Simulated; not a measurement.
# Ni2Ga4Nd2, PBE: a self-consistent calculation at fixed positions

Program: an electronic-structure code (development build), plane waves with its own PAW datasets. The cell is strained, with displaced atoms. It was generated, and needn't be a real material.

## Input

Lengths are in Å, energies in eV and positions fractional. Keys for the starting density, mixing and convergence are left out.

```yaml
crystal:
  lattice:
    - [4.208979, 0.004138, 0.001921]
    - [2.09582, -8.830348, 0.015847]
    - [-0.001894, 0.007006, -4.129771]
  atoms:
    - { symbol: Ni, position: [0.415767, 0.148599, 0.478659] }
    - { symbol: Ni, position: [0.588958, 0.839796, 0.50699] }
    - { symbol: Ga, position: [0.983917, 0.997734, 0.506391] }
    - { symbol: Nd, position: [0.138811, 0.722456, 0.988072] }
    - { symbol: Nd, position: [0.900745, 0.256548, 0.016034] }
    - { symbol: Ga, position: [0.312146, 0.426132, 0.472006] }
    - { symbol: Ga, position: [0.666159, 0.575547, 0.461286] }
    - { symbol: Ga, position: [0.508608, 0.007569, 0.990461] }
kpoints:
  mp_grid: { grid: [5, 2, 4], shift: [0.5, 0.0, 0.5] }
magnetization:
  spin_polarized: false
scf:
  occupations: { method: fermi_dirac }
  lower_state_search: "off"
hamiltonian:
  pseudopotentials: { kind: paw }
  xc: pbe
basis:
  ecutwfc: 420
```

## Result

- Free energy: -41474.5654 eV per cell, -5184.3207 eV per atom (its zero depends on the PAW datasets)
- Energy extrapolated to zero smearing: -41473.9357 eV per cell
- Valence electrons: 116
- k-points at the start of the run: 20
- Spin: not polarised

Electrons near each atom are the smooth valence density's integral over a sphere (radii in Å: Ni 1.38, Ga 1.40, Nd 1.40). The spheres may overlap, only waves up to 11 Å⁻¹ are summed, and the values aren't ionic charges.

| Atom | Electrons |
|---|---|
| Ni 1 | 17.86 |
| Ni 2 | 17.77 |
| Ga 3 | 12.26 |
| Nd 4 | 11.52 |
| Nd 5 | 11.54 |
| Ga 6 | 12.23 |
| Ga 7 | 12.27 |
| Ga 8 | 12.30 |

Long-wave Fourier components of the smooth valence density, as its integral over the cell times exp(-iG·r), in electrons:

| h k l | d, Å | Re | Im |
|---|---|---|---|
| 0 1 0 | 8.832 | 19.6 | 0.24 |
| 0 2 0 | 4.416 | 4.47 | -4.15 |
| 0 0 1 | 4.130 | -33.3 | -4.98 |
| 1 0 0 | 4.096 | -22.6 | -0.26 |
| 1 1 0 | 4.093 | -17.5 | 1.02 |
| 0 1 -1 | 3.746 | 2.43 | -5.36 |
| 0 1 1 | 3.736 | -4.14 | 2.40 |
| 1 -1 0 | 3.427 | 2.76 | 4.32 |
| 1 2 0 | 3.421 | -9.04 | 2.84 |
| 0 2 -1 | 3.022 | -10.8 | -1.34 |
| 0 2 1 | 3.011 | -15.9 | -3.03 |
| 0 3 0 | 2.944 | -7.44 | -2.97 |
| 1 1 -1 | 2.909 | 14.8 | -1.00 |
| 1 0 -1 | 2.908 | 21.9 | -3.66 |

This state isn't known to be the ground state.
